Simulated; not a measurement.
# O6Ba2MoCo, PBE: a self-consistent calculation at fixed positions

Program: an electronic-structure code (development build), plane waves with its own PAW datasets. The cell is strained, with displaced atoms. It was generated, and needn't be a real material.

## Input

Lengths are in Å, energies in eV and positions fractional. Keys for the starting density, mixing and convergence are left out.

```yaml
crystal:
  lattice:
    - [-0.034758, 4.143359, 4.169541]
    - [4.19847, -0.027717, 4.1625]
    - [4.225716, 4.163565, -0.054963]
  atoms:
    - { symbol: O, position: [0.737868, 0.249769, 0.269054] }
    - { symbol: O, position: [0.260424, 0.75074, 0.256626] }
    - { symbol: O, position: [0.254709, 0.740587, 0.740249] }
    - { symbol: O, position: [0.723791, 0.273033, 0.734431] }
    - { symbol: O, position: [0.253255, 0.272713, 0.740709] }
    - { symbol: O, position: [0.738295, 0.747903, 0.278552] }
    - { symbol: Ba, position: [0.24815, 0.253026, 0.24775] }
    - { symbol: Ba, position: [0.740798, 0.760912, 0.7545] }
    - { symbol: Mo, position: [0.507809, 0.507095, 0.495664] }
    - { symbol: Co, position: [0.988143, 0.99929, 0.002867] }
kpoints:
  mp_grid: { grid: [4, 4, 4], shift: [0.0, 0.0, 0.5] }
magnetization:
  spin_polarized: false
scf:
  occupations: { method: fermi_dirac, width: 0.0345 }
  lower_state_search: "off"
hamiltonian:
  pseudopotentials: { kind: paw }
  xc: pbe
basis:
  ecutwfc: 420
```

## Result

- Free energy: -25391.4205 eV per cell, -2539.1421 eV per atom (its zero depends on the PAW datasets)
- Energy extrapolated to zero smearing: -25391.4091 eV per cell
- Valence electrons: 87
- k-points at the start of the run: 32
- Spin: not polarised

Electrons near each atom are the smooth valence density's integral over a sphere (radii in Å: O 0.95, Ba 1.40, Mo 1.40, Co 1.39). The spheres may overlap, only waves up to 11 Å⁻¹ are summed, and the values aren't ionic charges.

| Atom | Electrons |
|---|---|
| O 1 | 5.59 |
| O 2 | 5.60 |
| O 3 | 5.60 |
| O 4 | 5.65 |
| O 5 | 5.59 |
| O 6 | 5.63 |
| Ba 7 | 7.34 |
| Ba 8 | 7.34 |
| Mo 9 | 13.12 |
| Co 10 | 16.21 |

Long-wave Fourier components of the smooth valence density, as its integral over the cell times exp(-iG·r), in electrons:

| h k l | d, Å | Re | Im |
|---|---|---|---|
| 0 0 1 | 4.885 | 1.43 | -0.46 |
| 1 0 0 | 4.853 | 1.56 | 1.44 |
| 0 1 0 | 4.843 | 2.62 | 0.62 |
| 1 1 1 | 4.801 | 1.91 | 1.51 |
| 0 1 1 | 4.229 | 23.5 | -1.62 |
| 1 1 0 | 4.193 | 23.4 | 1.01 |
| 1 0 1 | 4.167 | 23.6 | -0.93 |
| 1 0 -1 | 3.000 | 17.9 | -0.18 |
| 0 1 -1 | 2.973 | 17.9 | 0.99 |
| 1 -1 0 | 2.971 | 17.7 | 1.15 |
| 1 1 2 | 2.965 | 17.6 | -1.55 |
| 1 2 1 | 2.956 | 17.5 | -0.08 |
| 2 1 1 | 2.939 | 17.5 | 1.55 |
| 0 1 2 | 2.557 | 4.74 | -0.21 |

This state isn't known to be the ground state.
